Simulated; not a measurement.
# SnVFe2, RPBE: a self-consistent calculation at fixed positions

Program: an electronic-structure code (development build), plane waves with its own PAW datasets. The cell is disordered. It was generated, and needn't be a real material.

## Input

Lengths are in Å, energies in eV and positions fractional. Keys for the starting density, mixing and convergence are left out.

```yaml
crystal:
  lattice:
    - [3.545217, -0.599197, 0.274491]
    - [-0.099105, 4.009151, 0.51574]
    - [-1.006299, -0.491733, 3.698336]
  atoms:
    - { symbol: Sn, position: [0.166257, 0.146436, 0.082777] }
    - { symbol: V, position: [0.742499, 0.578882, 0.013571] }
    - { symbol: Fe, position: [0.634183, 0.936562, 0.490302] }
    - { symbol: Fe, position: [0.149185, 0.48964, 0.579375] }
kpoints:
  mp_grid: { grid: [5, 5, 5], shift: [0.5, 0.5, 0.5] }
magnetization:
  spin_polarized: false
scf:
  occupations: { method: fermi_dirac }
  lower_state_search: "off"
hamiltonian:
  pseudopotentials: { kind: paw }
  xc: rpbe
basis:
  ecutwfc: 420
```

## Result

- Free energy: -17916.7693 eV per cell, -4479.1923 eV per atom (its zero depends on the PAW datasets)
- Energy extrapolated to zero smearing: -17916.6575 eV per cell
- Valence electrons: 59
- k-points at the start of the run: 63
- Spin: not polarised

Electrons near each atom are the smooth valence density's integral over a sphere (radii in Å: Sn 1.40, V 1.40, Fe 1.40). The spheres may overlap, only waves up to 11 Å⁻¹ are summed, and the values aren't ionic charges.

| Atom | Electrons |
|---|---|
| Sn 1 | 12.96 |
| V 2 | 12.65 |
| Fe 3 | 15.98 |
| Fe 4 | 16.22 |

Long-wave Fourier components of the smooth valence density, as the integral over the cell of the density times exp(-iG·r), in electrons:

| h k l | d, Å | Re | Im |
|---|---|---|---|
| 0 1 0 | 3.977 | -3.69 | 1.00 |
| 0 0 1 | 3.812 | -6.05 | -0.29 |
| 1 0 0 | 3.499 | 3.30 | 0.53 |
| 1 -1 0 | 2.901 | 2.41 | 12.2 |
| 1 0 -1 | 2.819 | 2.46 | 0.00 |
| 0 1 -1 | 2.790 | -1.28 | 2.46 |
| 0 1 1 | 2.715 | -5.35 | -12.5 |
| 1 -1 -1 | 2.449 | 21.7 | -17.6 |
| 1 1 0 | 2.419 | -20.9 | -0.50 |
| 1 0 1 | 2.390 | 5.98 | 3.18 |
| 1 -1 1 | 2.189 | 11.5 | -26.6 |
| 1 1 -1 | 2.174 | 14.8 | -19.2 |
| 0 2 0 | 1.988 | 15.8 | -2.57 |
| 1 1 1 | 1.931 | 2.37 | -18.6 |

This state isn't known to be the ground state. Spin polarisation was switched off, and a magnetic state may lie much lower.
